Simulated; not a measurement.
# FW, a composed functional: a self-consistent calculation at fixed positions

Program: an electronic-structure code (development build), plane waves with its own PAW datasets. The cell is a known structure type with other elements put in, at an estimated volume. It was generated, and needn't be a real material.

## Input

Lengths are in Å, energies in eV and positions fractional. Keys for the starting density, mixing and convergence are left out.

```yaml
crystal:
  lattice:
    - [1.52062081, 2.63379148, 0.0]
    - [-1.52062081, 2.63379148, 0.0]
    - [0.0, 0.0, 2.97018111]
  atoms:
    - { symbol: F, position: [0.0, 0.0, 0.0] }
    - { symbol: W, position: [0.66667, 0.66666, 0.5] }
kpoints:
  mp_grid: { grid: [7, 7, 6], shift: [0.0, 0.0, 0.0] }
magnetization:
  spin_polarized: false
scf:
  occupations: { method: gaussian, width: 0.0994 }
  lower_state_search: "off"
hamiltonian:
  pseudopotentials: { kind: paw }
  xc:
    exchange: { pbe: { weight: 1.0, kappa: 0.664, mu: 0.1892 } }
    correlation: pbesol
basis:
  ecutwfc: 420
```

## Result

- Free energy: -11153.1211 eV per cell, -5576.5606 eV per atom (its zero depends on the PAW datasets)
- Energy extrapolated to zero smearing: -11153.1150 eV per cell
- Valence electrons: 21
- k-points at the start of the run: 32
- Spin: not polarised

Electrons near each atom are the smooth valence density's integral over a sphere (radii in Å: F 0.96, W 1.40). The spheres may overlap, only waves up to 11 Å⁻¹ are summed, and the values aren't ionic charges.

| Atom | Electrons |
|---|---|
| F 1 | 6.76 |
| W 2 | 12.39 |

Long-wave Fourier components of the smooth valence density, as its integral over the cell times exp(-iG·r), in electrons:

| h k l | d, Å | Re | Im |
|---|---|---|---|
| 0 0 1 | 2.970 | -2.03 | 0.00 |
| 1 1 0 | 2.634 | 1.76 | -5.32 |
| 0 1 0 | 2.634 | 1.76 | 5.32 |
| 1 0 0 | 2.634 | 1.76 | 5.32 |
| 1 0 1 | 1.971 | 5.81 | -3.25 |
| 1 0 -1 | 1.971 | 5.81 | -3.25 |
| 1 1 1 | 1.971 | 5.81 | 3.25 |
| 1 1 -1 | 1.971 | 5.81 | 3.25 |
| 0 1 1 | 1.971 | 5.81 | -3.25 |
| 0 1 -1 | 1.971 | 5.81 | -3.25 |
| 1 2 0 | 1.521 | 4.72 | 0.00 |
| 1 -1 0 | 1.521 | 4.72 | 0.00 |
| 2 1 0 | 1.521 | 4.72 | 0.00 |
| 0 0 2 | 1.485 | 4.64 | 0.00 |

This state isn't known to be the ground state.
